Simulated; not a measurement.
# Li2SnCu, a composed functional: a self-consistent calculation at fixed positions

Program: an electronic-structure code (development build), plane waves with its own PAW datasets. The cell is strained, with displaced atoms. It was generated, and needn't be a real material.

## Input

Lengths are in Å, energies in eV and positions fractional. Keys for the starting density, mixing and convergence are left out.

```yaml
crystal:
  lattice:
    - [-0.038329, 3.061479, 3.191389]
    - [3.098615, -0.054044, 3.207105]
    - [3.095196, 3.073775, -0.050625]
  atoms:
    - { symbol: Li, position: [0.489501, 0.489362, 0.50018] }
    - { symbol: Sn, position: [0.022249, 0.018565, 0.978654] }
    - { symbol: Cu, position: [0.78276, 0.756423, 0.74908] }
    - { symbol: Li, position: [0.239531, 0.269382, 0.232574] }
kpoints:
  mp_grid: { grid: [3, 3, 3], shift: [0, 0, 0] }
magnetization:
  spin_polarized: false
scf:
  occupations: { method: fermi_dirac }
hamiltonian:
  pseudopotentials: { kind: paw }
  xc:
    exchange: hjs_pbesol
    correlation: pbesol
    exx: { coeff: 0.153, omega: 0.219 }
basis:
  ecutwfc: 420
```

## Result

The hybrid ran on the mesh above. Its free energy and density were then corrected to a 5×5×5 mesh, by adding the change that a PBEsol run showed between the two meshes.

- Free energy: -12967.1983 eV per cell, -3241.7996 eV per atom (its zero depends on the PAW datasets)
- Valence electrons: 39
- k-points at the start of the run: 14
- Spin: not polarised

Electrons near each atom are the smooth valence density's integral over a sphere (radii in Å: Li 1.40, Sn 1.40, Cu 1.40). The spheres may overlap, only waves up to 11 Å⁻¹ are summed, and the values aren't ionic charges.

| Atom | Electrons |
|---|---|
| Li 1 | 2.77 |
| Sn 2 | 12.36 |
| Cu 3 | 18.53 |
| Li 4 | 2.92 |

Long-wave Fourier components of the smooth valence density, as the integral over the cell of the density times exp(-iG·r), in electrons:

| h k l | d, Å | Re | Im |
|---|---|---|---|
| 0 1 0 | 3.658 | 7.76 | 12.5 |
| 0 0 1 | 3.651 | 7.50 | 15.0 |
| 1 0 0 | 3.634 | 10.7 | 11.9 |
| 1 1 1 | 3.575 | 3.40 | -14.6 |
| 1 1 0 | 3.224 | -6.24 | 1.85 |
| 0 1 1 | 3.116 | -6.41 | 0.81 |
| 1 0 1 | 3.094 | -6.10 | 2.68 |
| 0 1 -1 | 2.256 | 21.3 | -2.32 |
| 1 0 -1 | 2.253 | 21.1 | -4.20 |
| 1 2 1 | 2.228 | 20.6 | -4.61 |
| 1 -1 0 | 2.211 | 21.0 | -1.86 |
| 2 1 1 | 2.209 | 19.8 | -6.32 |
| 1 1 2 | 2.181 | 20.7 | -2.31 |
| 1 1 -1 | 1.946 | 5.70 | 7.22 |

This state isn't known to be the ground state.
